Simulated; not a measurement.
# Hg3Ce, a composed functional: a self-consistent calculation at fixed positions

Program: an electronic-structure code (development build), plane waves with its own PAW datasets. The cell is a known structure type with other elements put in, at an estimated volume. It was generated, and needn't be a real material.

## Input

Lengths are in Å, energies in eV and positions fractional. Keys for the starting density, mixing and convergence are left out.

```yaml
crystal:
  lattice:
    - [4.830701, 0.0, 0.0]
    - [0.0, 4.830701, 0.0]
    - [0.0, 0.0, 4.830701]
  atoms:
    - { symbol: Hg, position: [0.0, 0.5, 0.5] }
    - { symbol: Hg, position: [0.5, 0.0, 0.5] }
    - { symbol: Hg, position: [0.5, 0.5, 0.0] }
    - { symbol: Ce, position: [0.0, 0.0, 0.0] }
kpoints:
  mp_grid: { grid: [4, 4, 4], shift: [0.0, 0.0, 0.0] }
magnetization:
  spin_polarized: false
scf:
  occupations: { method: fermi_dirac, width: 0.0114 }
hamiltonian:
  pseudopotentials: { kind: paw }
  xc: { exchange: r2scan, correlation: pbe }
basis:
  ecutwfc: 500
```

## Result

- Free energy: -48067.4252 eV per cell, -12016.8563 eV per atom (its zero depends on the PAW datasets)
- Energy extrapolated to zero smearing: -48067.4230 eV per cell
- Valence electrons: 72
- k-points at the start of the run: 36 (the crystal's symmetry wasn't imposed)
- Spin: not polarised

Electrons near each atom are the smooth valence density's integral over a sphere (radii in Å: Hg 1.40, Ce 1.40). The spheres may overlap, only waves up to 11 Å⁻¹ are summed, and the values aren't ionic charges.

| Atom | Electrons |
|---|---|
| Hg 1 | 18.55 |
| Hg 2 | 18.55 |
| Hg 3 | 18.55 |
| Ce 4 | 9.18 |

Long-wave Fourier components of the smooth valence density, as the integral over the cell of the density times exp(-iG·r), in electrons:

| h k l | d, Å | Re | Im |
|---|---|---|---|
| 0 0 1 | 4.831 | -8.60 | 0.00 |
| 0 1 0 | 4.831 | -8.60 | 0.00 |
| 1 0 0 | 4.831 | -8.60 | 0.00 |
| 0 1 1 | 3.416 | -8.42 | 0.00 |
| 0 1 -1 | 3.416 | -8.38 | 0.00 |
| 1 0 1 | 3.416 | -8.42 | 0.00 |
| 1 0 -1 | 3.416 | -8.38 | 0.00 |
| 1 1 0 | 3.416 | -8.42 | 0.00 |
| 1 -1 0 | 3.416 | -8.38 | 0.00 |
| 1 1 1 | 2.789 | 39.0 | 0.00 |
| 1 1 -1 | 2.789 | 39.1 | 0.00 |
| 1 -1 1 | 2.789 | 39.1 | 0.00 |
| 1 -1 -1 | 2.789 | 39.1 | 0.00 |
| 0 0 2 | 2.415 | 33.2 | 0.00 |

This state isn't known to be the ground state. Spin polarisation was switched off, and a magnetic state may lie much lower.
